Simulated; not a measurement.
# S4Cu2Sc2, PBE: a self-consistent calculation at fixed positions

Program: an electronic-structure code (development build), plane waves with its own PAW datasets. The cell is strained, with displaced atoms. It was generated, and needn't be a real material.

## Input

Lengths are in Å, energies in eV and positions fractional. Keys for the starting density, mixing and convergence are left out.

```yaml
crystal:
  lattice:
    - [5.404004, 3.171933, 0.042848]
    - [-1.750789, 3.084385, 0.006591]
    - [1.856218, 3.157686, 6.11605]
  atoms:
    - { symbol: S, position: [0.269145, 0.6012, 0.794312] }
    - { symbol: S, position: [0.786723, 0.110117, 0.761707] }
    - { symbol: S, position: [0.208915, 0.865376, 0.250357] }
    - { symbol: S, position: [0.71543, 0.381982, 0.252594] }
    - { symbol: Cu, position: [0.431572, 0.758479, 0.42334] }
    - { symbol: Cu, position: [0.91335, 0.284115, 0.430562] }
    - { symbol: Sc, position: [0.002111, 0.957217, 0.994868] }
    - { symbol: Sc, position: [0.506017, 0.514446, 0.969186] }
kpoints:
  mp_grid: { grid: [3, 5, 3], shift: [0.5, 0.5, 0.5] }
magnetization:
  spin_polarized: false
scf:
  occupations: { method: fermi_dirac }
  lower_state_search: "off"
hamiltonian:
  pseudopotentials: { kind: paw }
  xc: pbe
basis:
  ecutwfc: 420
```

## Result

- Free energy: -21139.2910 eV per cell, -2642.4114 eV per atom (its zero depends on the PAW datasets)
- Energy extrapolated to zero smearing: -21139.2901 eV per cell
- Valence electrons: 84
- k-points at the start of the run: 23
- Spin: not polarised

Electrons near each atom are the smooth valence density's integral over a sphere (radii in Å: S 1.32, Cu 1.40, Sc 1.40). The spheres may overlap, only waves up to 11 Å⁻¹ are summed, and the values aren't ionic charges.

| Atom | Electrons |
|---|---|
| S 1 | 5.67 |
| S 2 | 5.72 |
| S 3 | 5.56 |
| S 4 | 5.68 |
| Cu 5 | 18.74 |
| Cu 6 | 19.08 |
| Sc 7 | 9.89 |
| Sc 8 | 9.82 |

Long-wave Fourier components of the smooth valence density, as the integral over the cell of the density times exp(-iG·r), in electrons:

| h k l | d, Å | Re | Im |
|---|---|---|---|
| 0 0 1 | 6.091 | -11.6 | -13.7 |
| 1 0 1 | 5.602 | 0.97 | -2.63 |
| 1 0 0 | 5.541 | -0.21 | 1.93 |
| 1 0 2 | 3.429 | 0.70 | -2.59 |
| 0 1 1 | 3.408 | 2.68 | 3.04 |
| 0 1 0 | 3.402 | -3.02 | 2.96 |
| 1 0 -1 | 3.387 | 0.26 | -2.11 |
| 2 0 1 | 3.132 | 3.57 | -28.3 |
| 1 1 1 | 3.106 | -14.7 | 22.6 |
| 1 -1 0 | 3.067 | -9.90 | 22.4 |
| 0 0 2 | 3.045 | 19.7 | 28.1 |
| 2 0 2 | 2.801 | 10.4 | 27.7 |
| 1 1 2 | 2.778 | 29.9 | -4.08 |
| 2 0 0 | 2.771 | 18.9 | 22.0 |

This state isn't known to be the ground state.
